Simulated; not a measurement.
# Sr2B4Ir4SbNiTb, r2SCAN: a self-consistent calculation at fixed positions

Program: an electronic-structure code (development build), plane waves with its own PAW datasets. The cell is a stack of two films. It was generated, and needn't be a real material.

## Input

Lengths are in Å, energies in eV and positions fractional. Keys for the starting density, mixing and convergence are left out.

```yaml
crystal:
  lattice:
    - [5.130531, 0.021395, 0.021542]
    - [-0.803312, 6.187038, -0.06528]
    - [0.032588, -0.076708, 7.697359]
  atoms:
    - { symbol: Sr, position: [0.160541, 0.207404, 0.487298] }
    - { symbol: Sr, position: [0.563871, 0.819384, 0.340543] }
    - { symbol: B, position: [0.233748, 0.496047, 0.07621] }
    - { symbol: B, position: [0.651408, 0.345319, 0.296663] }
    - { symbol: B, position: [0.968116, 0.957814, 0.163271] }
    - { symbol: B, position: [0.040789, 0.67111, 0.56967] }
    - { symbol: Ir, position: [0.846299, 0.214044, 0.110152] }
    - { symbol: Ir, position: [0.950992, 0.602855, 0.272137] }
    - { symbol: Ir, position: [0.35058, 0.201967, 0.108329] }
    - { symbol: Ir, position: [0.711596, 0.393072, 0.582909] }
    - { symbol: Sb, position: [0.349504, 0.346598, 0.808595] }
    - { symbol: Ni, position: [0.873468, 0.592367, 0.821258] }
    - { symbol: Tb, position: [0.387069, 0.833219, 0.822659] }
kpoints:
  mp_grid: { grid: [4, 3, 3], shift: [0.0, 0.5, 0.0] }
magnetization:
  spin_polarized: false
scf:
  occupations: { method: fermi_dirac }
  lower_state_search: standard
hamiltonian:
  pseudopotentials: { kind: paw }
  xc: r2scan
basis:
  ecutwfc: 500
```

## Result

- Free energy: -77824.8050 eV per cell, -5986.5235 eV per atom (its zero depends on the PAW datasets)
- Energy extrapolated to zero smearing: -77824.6468 eV per cell
- Valence electrons: 152
- k-points at the start of the run: 19
- Spin: not polarised

Electrons near each atom are the smooth valence density's integral over a sphere (radii in Å: Sr 1.40, B 1.15, Ir 1.40, Sb 1.40, Ni 1.38, Tb 1.40). The spheres may overlap, only waves up to 11 Å⁻¹ are summed, and the values aren't ionic charges.

| Atom | Electrons |
|---|---|
| Sr 1 | 8.27 |
| Sr 2 | 8.23 |
| B 3 | 2.83 |
| B 4 | 3.21 |
| B 5 | 3.08 |
| B 6 | 2.52 |
| Ir 7 | 16.57 |
| Ir 8 | 16.19 |
| Ir 9 | 16.47 |
| Ir 10 | 16.22 |
| Sb 11 | 13.46 |
| Ni 12 | 17.64 |
| Tb 13 | 16.76 |

Long-wave Fourier components of the smooth valence density, as its integral over the cell times exp(-iG·r), in electrons:

| h k l | d, Å | Re | Im |
|---|---|---|---|
| 0 0 1 | 7.696 | 15.7 | 3.31 |
| 0 1 0 | 6.189 | -26.2 | -16.0 |
| 1 0 0 | 5.090 | 2.75 | 5.91 |
| 0 1 -1 | 4.871 | 20.8 | 7.78 |
| 0 1 1 | 4.777 | -3.61 | -19.0 |
| 1 0 1 | 4.257 | 5.45 | -26.2 |
| 1 0 -1 | 4.234 | -9.85 | 3.28 |
| 1 -1 0 | 4.196 | -13.3 | -26.9 |
| 0 0 2 | 3.848 | -23.3 | 1.34 |
| 1 -1 1 | 3.713 | 7.70 | 3.16 |
| 1 1 0 | 3.711 | -22.7 | -13.9 |
| 1 -1 -1 | 3.656 | -11.1 | 4.99 |
| 1 1 -1 | 3.353 | -16.0 | 5.74 |
| 1 1 1 | 3.333 | 2.73 | 9.58 |

This state isn't known to be the ground state.
